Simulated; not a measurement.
# H4Br3Cl, r2SCAN: a self-consistent calculation at fixed positions

Program: an electronic-structure code (development build), plane waves with its own PAW datasets. The cell is a crystal's, with a point defect. It was generated, and needn't be a real material.

## Input

Lengths are in Å, energies in eV and positions fractional. Keys for the starting density, mixing and convergence are left out.

```yaml
crystal:
  lattice:
    - [-2.612303, 5.384833, 2.829976]
    - [2.727706, -0.014006, 2.961767]
    - [2.714301, 5.513306, -2.975544]
  atoms:
    - { symbol: H, position: [0.957252, 0.951928, 0.006726] }
    - { symbol: H, position: [0.04152, 0.476677, 0.500285] }
    - { symbol: H, position: [0.504692, 0.412394, 0.052532] }
    - { symbol: H, position: [0.508561, 0.052425, 0.540968] }
    - { symbol: Br, position: [0.258362, 0.977725, 0.281514] }
    - { symbol: Br, position: [0.172612, 0.47739, 0.775037] }
    - { symbol: Br, position: [0.71702, 0.557903, 0.263934] }
    - { symbol: Cl, position: [0.682575, 0.991936, 0.790175] }
kpoints:
  mp_grid: { grid: [3, 5, 3], shift: [0.0, 0.5, 0.5] }
magnetization:
  spin_polarized: false
scf:
  occupations: { method: fermi_dirac }
  lower_state_search: "off"
hamiltonian:
  pseudopotentials: { kind: paw }
  xc: r2scan
total_charge: -2
basis:
  ecutwfc: 500
```

## Result

- Free energy: -9516.4962 eV per cell, -1189.5620 eV per atom (its zero depends on the PAW datasets)
- Energy extrapolated to zero smearing: -9516.4203 eV per cell
- Valence electrons: 34
- k-points at the start of the run: 23
- Spin: not polarised

Electrons near each atom are the smooth valence density's integral over a sphere (radii in Å: H 0.66, Br 1.40, Cl 1.28). The spheres may overlap, only waves up to 11 Å⁻¹ are summed, and the values aren't ionic charges.

| Atom | Electrons |
|---|---|
| H 1 | 0.44 |
| H 2 | 0.43 |
| H 3 | 0.41 |
| H 4 | 0.43 |
| Br 5 | 6.03 |
| Br 6 | 6.00 |
| Br 7 | 6.01 |
| Cl 8 | 6.13 |

Long-wave Fourier components of the smooth valence density, as its integral over the cell times exp(-iG·r), in electrons:

| h k l | d, Å | Re | Im |
|---|---|---|---|
| 0 0 1 | 6.467 | 0.76 | 0.05 |
| 1 0 0 | 6.273 | -1.33 | 0.39 |
| 1 0 1 | 5.447 | -0.39 | 3.17 |
| 0 1 0 | 4.012 | 0.94 | 1.26 |
| 1 0 -1 | 3.924 | 0.58 | 0.22 |
| 0 1 -1 | 3.524 | -1.80 | -0.72 |
| 1 1 0 | 3.484 | -4.40 | 0.43 |
| 1 0 2 | 3.337 | 0.90 | -0.31 |
| 0 1 1 | 3.305 | 2.12 | 0.68 |
| 1 -1 0 | 3.285 | -1.44 | 0.45 |
| 2 0 1 | 3.256 | 4.50 | 1.37 |
| 1 -1 1 | 3.237 | -10.8 | -2.12 |
| 0 0 2 | 3.233 | -10.5 | 3.98 |
| 1 1 1 | 3.224 | -10.8 | -1.19 |

This state isn't known to be the ground state.
